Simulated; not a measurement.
# Ce2As4Cu2, a composed functional: a self-consistent calculation at fixed positions

Program: an electronic-structure code (development build), plane waves with its own PAW datasets. The cell is a known structure type with other elements put in, then strained and with its atoms displaced. It was generated, and needn't be a real material.

## Input

Lengths are in Å, energies in eV and positions fractional. Keys for the starting density, mixing and convergence are left out.

```yaml
crystal:
  lattice:
    - [4.014373, 0.043332, 0.018906]
    - [0.043332, 3.983681, -0.025998]
    - [0.047946, -0.065932, 9.945734]
  atoms:
    - { symbol: Ce, position: [0.256541, 0.21724, 0.241262] }
    - { symbol: Ce, position: [0.752118, 0.758642, 0.761763] }
    - { symbol: As, position: [0.760063, 0.234641, 0.010147] }
    - { symbol: As, position: [0.239774, 0.699385, 0.002101] }
    - { symbol: As, position: [0.764692, 0.772803, 0.334391] }
    - { symbol: As, position: [0.246231, 0.246126, 0.653092] }
    - { symbol: Cu, position: [0.743212, 0.222994, 0.511919] }
    - { symbol: Cu, position: [0.24207, 0.774537, 0.509916] }
kpoints:
  mp_grid: { grid: [5, 5, 2], shift: [0.0, 0.0, 0.5] }
magnetization:
  spin_polarized: false
scf:
  occupations: { method: fermi_dirac }
  lower_state_search: standard
hamiltonian:
  pseudopotentials: { kind: paw }
  xc: { exchange: r2scan, correlation: pbe }
basis:
  ecutwfc: 500
```

## Result

- Free energy: -45902.5652 eV per cell, -5737.8206 eV per atom (its zero depends on the PAW datasets)
- Energy extrapolated to zero smearing: -45902.4042 eV per cell
- Valence electrons: 122
- k-points at the start of the run: 25
- Spin: not polarised

Electrons near each atom are the smooth valence density's integral over a sphere (radii in Å: Ce 1.40, As 1.40, Cu 1.40). The spheres may overlap, only waves up to 11 Å⁻¹ are summed, and the values aren't ionic charges.

| Atom | Electrons |
|---|---|
| Ce 1 | 9.31 |
| Ce 2 | 9.29 |
| As 3 | 14.03 |
| As 4 | 14.02 |
| As 5 | 14.31 |
| As 6 | 14.42 |
| Cu 7 | 18.63 |
| Cu 8 | 18.63 |

Long-wave Fourier components of the smooth valence density, as its integral over the cell times exp(-iG·r), in electrons:

| h k l | d, Å | Re | Im |
|---|---|---|---|
| 0 0 1 | 9.945 | -22.2 | 0.79 |
| 0 0 2 | 4.972 | 32.4 | -7.17 |
| 1 0 0 | 4.013 | 2.81 | -0.04 |
| 0 1 0 | 3.983 | 6.44 | -0.48 |
| 1 0 1 | 3.735 | 7.95 | 0.46 |
| 0 1 -1 | 3.714 | -15.1 | 2.17 |
| 1 0 -1 | 3.709 | -6.73 | 1.27 |
| 0 1 1 | 3.680 | -1.72 | -1.41 |
| 0 0 3 | 3.315 | 10.5 | 6.40 |
| 1 0 2 | 3.138 | -17.7 | -1.02 |
| 0 1 -2 | 3.129 | 21.8 | -2.09 |
| 1 0 -2 | 3.108 | 19.5 | -2.09 |
| 0 1 2 | 3.088 | -20.7 | -1.48 |
| 1 1 0 | 2.858 | 19.6 | 6.93 |

This state isn't known to be the ground state.
